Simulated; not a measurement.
# DySe2Cs, r2SCAN +U: a self-consistent calculation at fixed positions

Program: an electronic-structure code (development build), plane waves with its own PAW datasets. The cell is a known structure type with other elements put in, then strained and with its atoms displaced. It was generated, and needn't be a real material.

## Input

Lengths are in Å, energies in eV and positions fractional. Keys for the starting density, mixing and convergence are left out.

```yaml
crystal:
  lattice:
    - [1.889358, 3.505071, -0.02309]
    - [-2.199435, 3.684094, -0.126676]
    - [0.297986, -2.558852, 7.892201]
  atoms:
    - { symbol: Dy, position: [0.501677, 0.496896, 0.498906] }
    - { symbol: Se, position: [0.239714, 0.294263, 0.746918] }
    - { symbol: Se, position: [0.762271, 0.806663, 0.339447] }
    - { symbol: Cs, position: [0.997604, 0.9943, 0.986601] }
kpoints:
  mp_grid: { grid: [5, 5, 3], shift: [0.0, 0.0, 0.0] }
magnetization:
  spin_polarized: true
scf:
  occupations: { method: fermi_dirac }
hamiltonian:
  pseudopotentials: { kind: paw }
  xc: r2scan
  hubbard:
    projectors: atomic
    sites: [{ species: Dy, l: f, u: 8.16, j: 0.45 }]
basis:
  ecutwfc: 500
```

## Result

- Free energy: -27266.7049 eV per cell, -6816.6762 eV per atom (its zero depends on the PAW datasets)
- Energy extrapolated to zero smearing: -27266.7049 eV per cell
- Valence electrons: 61
- k-points at the start of the run: 38
- Spin: collinear
- Total spin moment of the cell: about 5.0 μB

Electrons near each atom are the smooth valence density's integral over a sphere (radii in Å: Dy 1.40, Se 1.40, Cs 1.40). The spheres may overlap, only waves up to 11 Å⁻¹ are summed, and the values aren't ionic charges. The spin moments are the program's own, from other spheres that don't overlap.

| Atom | Electrons | Spin moment, μB |
|---|---|---|
| Dy 1 | 17.70 | 5.02 |
| Se 2 | 15.19 | -0.04 |
| Se 3 | 15.30 | -0.04 |
| Cs 4 | 6.80 | 0.00 |

Eigenvalues of the Hubbard occupation matrices (spin up; spin down):

- Dy 1 4f: 1.00 1.00 1.00 1.00 1.00 1.00 1.00; 0.00 0.00 0.00 0.01 0.01 1.00 1.00

Long-wave Fourier components of the smooth valence density, as its integral over the cell times exp(-iG·r), in electrons:

| h k l | d, Å | Re | Im |
|---|---|---|---|
| 0 0 1 | 7.830 | -19.1 | 2.90 |
| 0 0 2 | 3.915 | 0.88 | 11.9 |
| 0 1 0 | 3.600 | -8.94 | -0.44 |
| 0 1 -1 | 3.575 | -5.62 | 1.07 |
| 1 1 -1 | 3.562 | -5.46 | -0.40 |
| 1 0 0 | 3.393 | -8.03 | 0.19 |
| 1 1 0 | 3.390 | -5.07 | 7.76 |
| 1 0 -1 | 3.263 | -5.09 | -6.37 |
| 1 1 -2 | 3.112 | 35.6 | 3.97 |
| 0 1 1 | 3.033 | 33.0 | -11.0 |
| 0 1 -2 | 2.989 | 1.54 | 2.09 |
| 1 0 1 | 2.982 | 35.0 | -5.42 |
| 1 1 1 | 2.797 | -2.54 | -4.49 |
| 1 0 -2 | 2.736 | -0.63 | 5.10 |

This state isn't known to be the ground state. An open f shell has many self-consistent states, and a run often ends in a higher one.
